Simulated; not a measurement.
# Pt4Si4, LDA: a self-consistent calculation at fixed positions

Program: an electronic-structure code (development build), plane waves with its own PAW datasets. The cell is a known structure type with other elements put in, then strained and with its atoms displaced. It was generated, and needn't be a real material.

## Input

Lengths are in Å, energies in eV and positions fractional. Keys for the starting density, mixing and convergence are left out.

```yaml
crystal:
  lattice:
    - [4.965384, -0.065712, 0.041957]
    - [-0.065712, 4.938167, 0.017738]
    - [0.041957, 0.017738, 4.97889]
  atoms:
    - { symbol: Pt, position: [0.135923, 0.142168, 0.139732] }
    - { symbol: Pt, position: [0.366854, 0.857498, 0.639997] }
    - { symbol: Pt, position: [0.649046, 0.34907, 0.835346] }
    - { symbol: Pt, position: [0.85862, 0.645811, 0.357214] }
    - { symbol: Si, position: [0.851988, 0.825673, 0.852343] }
    - { symbol: Si, position: [0.652924, 0.163489, 0.33373] }
    - { symbol: Si, position: [0.328375, 0.657226, 0.150618] }
    - { symbol: Si, position: [0.165608, 0.349424, 0.653922] }
kpoints:
  mp_grid: { grid: [4, 4, 4], shift: [0.5, 0.5, 0.5] }
magnetization:
  spin_polarized: false
scf:
  occupations: { method: fermi_dirac }
  lower_state_search: "off"
hamiltonian:
  pseudopotentials: { kind: paw }
  xc: lda
basis:
  ecutwfc: 420
```

## Result

- Free energy: -51416.8588 eV per cell, -6427.1073 eV per atom (its zero depends on the PAW datasets)
- Energy extrapolated to zero smearing: -51416.7892 eV per cell
- Valence electrons: 88
- k-points at the start of the run: 32
- Spin: not polarised

Electrons near each atom are the smooth valence density's integral over a sphere (radii in Å: Pt 1.40, Si 1.40). The spheres may overlap, only waves up to 11 Å⁻¹ are summed, and the values aren't ionic charges.

| Atom | Electrons |
|---|---|
| Pt 1 | 17.11 |
| Pt 2 | 17.09 |
| Pt 3 | 17.10 |
| Pt 4 | 17.12 |
| Si 5 | 3.42 |
| Si 6 | 3.42 |
| Si 7 | 3.38 |
| Si 8 | 3.40 |

Long-wave Fourier components of the smooth valence density, as the integral over the cell of the density times exp(-iG·r), in electrons:

| h k l | d, Å | Re | Im |
|---|---|---|---|
| 0 0 1 | 4.978 | -1.37 | 1.04 |
| 1 0 0 | 4.963 | 0.52 | 0.95 |
| 0 1 0 | 4.937 | 0.49 | -0.12 |
| 1 -1 0 | 3.548 | -1.09 | -20.3 |
| 1 0 1 | 3.545 | 0.92 | -23.3 |
| 0 1 1 | 3.519 | 2.36 | -21.1 |
| 0 1 -1 | 3.492 | -0.23 | -20.1 |
| 1 0 -1 | 3.485 | 3.04 | 21.3 |
| 1 1 0 | 3.455 | -0.22 | -20.7 |
| 1 -1 1 | 2.898 | 11.2 | -17.6 |
| 1 -1 -1 | 2.880 | 10.2 | 19.6 |
| 1 1 1 | 2.861 | 10.3 | 17.6 |
| 1 1 -1 | 2.816 | 9.75 | -17.5 |
| 0 0 2 | 2.489 | -10.2 | -1.02 |

This state isn't known to be the ground state.
